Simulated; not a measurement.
# Ir9Ce3, PBE: a self-consistent calculation at fixed positions

Program: an electronic-structure code (development build), plane waves with its own PAW datasets. The cell is strained, with displaced atoms. It was generated, and needn't be a real material.

## Input

Lengths are in Å, energies in eV and positions fractional. Keys for the starting density, mixing and convergence are left out.

```yaml
crystal:
  lattice:
    - [2.52319, 4.798768, 0.00582]
    - [-2.68125, 4.890024, 0.035416]
    - [0.00379, -3.190263, 8.925884]
  atoms:
    - { symbol: Ir, position: [0.577462, 0.089352, 0.257111] }
    - { symbol: Ir, position: [0.602452, 0.555544, 0.243053] }
    - { symbol: Ir, position: [0.101672, 0.589653, 0.269753] }
    - { symbol: Ir, position: [0.453834, 0.921062, 0.75678] }
    - { symbol: Ir, position: [0.963752, 0.418653, 0.741946] }
    - { symbol: Ir, position: [0.373758, 0.43039, 0.738993] }
    - { symbol: Ir, position: [0.311973, 0.368235, 0.995179] }
    - { symbol: Ir, position: [0.639434, 0.629738, 0.990028] }
    - { symbol: Ce, position: [0.188416, 0.114932, 0.393678] }
    - { symbol: Ce, position: [0.881787, 0.84592, 0.570701] }
    - { symbol: Ce, position: [0.989314, 0.006881, 0.021107] }
    - { symbol: Ir, position: [0.555309, 0.509989, 0.501493] }
kpoints:
  mp_grid: { grid: [4, 4, 2], shift: [0.0, 0.5, 0.5] }
magnetization:
  spin_polarized: false
scf:
  occupations: { method: fermi_dirac }
  lower_state_search: "off"
hamiltonian:
  pseudopotentials: { kind: paw }
  xc: pbe
basis:
  ecutwfc: 420
```

## Result

- Free energy: -127149.3538 eV per cell, -10595.7795 eV per atom (its zero depends on the PAW datasets)
- Energy extrapolated to zero smearing: -127149.0823 eV per cell
- Valence electrons: 189
- k-points at the start of the run: 16
- Spin: not polarised

Electrons near each atom are the smooth valence density's integral over a sphere (radii in Å: Ir 1.40, Ce 1.40). The spheres may overlap, only waves up to 11 Å⁻¹ are summed, and the values aren't ionic charges.

| Atom | Electrons |
|---|---|
| Ir 1 | 16.08 |
| Ir 2 | 16.14 |
| Ir 3 | 16.10 |
| Ir 4 | 16.01 |
| Ir 5 | 16.34 |
| Ir 6 | 16.23 |
| Ir 7 | 16.02 |
| Ir 8 | 15.90 |
| Ce 9 | 9.54 |
| Ce 10 | 9.44 |
| Ce 11 | 9.35 |
| Ir 12 | 16.04 |

Long-wave Fourier components of the smooth valence density, as its integral over the cell times exp(-iG·r), in electrons:

| h k l | d, Å | Re | Im |
|---|---|---|---|
| 0 0 1 | 8.939 | 5.25 | -1.73 |
| 1 1 -1 | 4.758 | -19.4 | 10.7 |
| 0 1 0 | 4.591 | -38.3 | 0.44 |
| 1 1 0 | 4.566 | -10.0 | 1.02 |
| 0 0 2 | 4.470 | -25.0 | 2.98 |
| 1 0 0 | 4.453 | -30.6 | -2.91 |
| 0 1 -1 | 4.373 | -7.45 | 0.73 |
| 1 0 -1 | 4.290 | -12.2 | -5.21 |
| 1 1 -2 | 3.910 | 18.4 | -2.65 |
| 0 1 1 | 3.845 | 1.04 | -4.79 |
| 1 0 1 | 3.738 | 6.77 | -2.16 |
| 1 1 1 | 3.609 | 2.72 | -9.44 |
| 0 1 -2 | 3.489 | -2.31 | 1.95 |
| 1 0 -2 | 3.466 | -4.70 | 9.23 |

This state isn't known to be the ground state.
